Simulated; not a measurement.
# Cu4S8Y4, a composed functional: a self-consistent calculation at fixed positions

Program: an electronic-structure code (development build), plane waves with its own PAW datasets. The cell is strained, with displaced atoms. It was generated, and needn't be a real material.

## Input

Lengths are in Å, energies in eV and positions fractional. Keys for the starting density, mixing and convergence are left out.

```yaml
crystal:
  lattice:
    - [13.509842, 0.12918, 0.009089]
    - [0.038229, 3.981227, 0.026539]
    - [0.00425, 0.041935, 6.314724]
  atoms:
    - { symbol: Cu, position: [0.442944, 0.20164, 0.383109] }
    - { symbol: Cu, position: [0.054208, 0.754481, 0.902816] }
    - { symbol: Cu, position: [0.94431, 0.234002, 0.185066] }
    - { symbol: Cu, position: [0.562567, 0.76152, 0.609434] }
    - { symbol: S, position: [0.47551, 0.322055, 0.748485] }
    - { symbol: S, position: [0.036442, 0.819922, 0.287213] }
    - { symbol: S, position: [0.969431, 0.218805, 0.761056] }
    - { symbol: S, position: [0.538167, 0.767118, 0.220413] }
    - { symbol: "Y", position: [0.124937, 0.192218, 0.471412] }
    - { symbol: "Y", position: [0.35826, 0.823929, 0.006792] }
    - { symbol: "Y", position: [0.599862, 0.263816, 0.020138] }
    - { symbol: "Y", position: [0.854995, 0.770741, 0.537202] }
    - { symbol: S, position: [0.29802, 0.26565, 0.2403] }
    - { symbol: S, position: [0.211886, 0.722873, 0.806356] }
    - { symbol: S, position: [0.780101, 0.25486, 0.251422] }
    - { symbol: S, position: [0.696082, 0.732442, 0.796064] }
kpoints:
  mp_grid: { grid: [2, 5, 3], shift: [0.5, 0.0, 0.5] }
magnetization:
  spin_polarized: false
scf:
  occupations: { method: cold, width: 0.0296 }
  lower_state_search: "off"
hamiltonian:
  pseudopotentials: { kind: paw }
  xc: { exchange: r2scan, correlation: pbesol }
basis:
  ecutwfc: 500
```

## Result

- Free energy: -49301.2932 eV per cell, -3081.3308 eV per atom (its zero depends on the PAW datasets)
- Energy extrapolated to zero smearing: -49301.2932 eV per cell
- Valence electrons: 168
- k-points at the start of the run: 15
- Spin: not polarised

Electrons near each atom are the smooth valence density's integral over a sphere (radii in Å: Cu 1.40, S 1.32, Y 1.40). The spheres may overlap, only waves up to 11 Å⁻¹ are summed, and the values aren't ionic charges.

| Atom | Electrons |
|---|---|
| Cu 1 | 18.65 |
| Cu 2 | 18.57 |
| Cu 3 | 18.67 |
| Cu 4 | 18.68 |
| S 5 | 5.59 |
| S 6 | 5.76 |
| S 7 | 5.46 |
| S 8 | 5.64 |
| Y 9 | 8.95 |
| Y 10 | 9.01 |
| Y 11 | 9.09 |
| Y 12 | 8.69 |
| S 13 | 5.62 |
| S 14 | 5.52 |
| S 15 | 5.40 |
| S 16 | 5.55 |

Long-wave Fourier components of the smooth valence density, as its integral over the cell times exp(-iG·r), in electrons:

| h k l | d, Å | Re | Im |
|---|---|---|---|
| 1 0 0 | 13.508 | -2.08 | -0.03 |
| 2 0 0 | 6.754 | 53.2 | -2.69 |
| 0 0 1 | 6.314 | -1.29 | -7.91 |
| 1 0 1 | 5.723 | 18.1 | -9.02 |
| 1 0 -1 | 5.718 | 21.4 | -1.79 |
| 2 0 1 | 4.615 | 26.5 | -8.60 |
| 2 0 -1 | 4.610 | -31.9 | 0.58 |
| 3 0 0 | 4.503 | 1.40 | 2.90 |
| 0 1 0 | 3.980 | 13.5 | 0.42 |
| 1 1 0 | 3.838 | -0.60 | -3.55 |
| 1 -1 0 | 3.798 | 2.23 | -4.21 |
| 3 0 1 | 3.668 | 35.8 | -2.36 |
| 3 0 -1 | 3.664 | 37.5 | 2.99 |
| 2 1 0 | 3.458 | 36.4 | -0.47 |

This state isn't known to be the ground state.
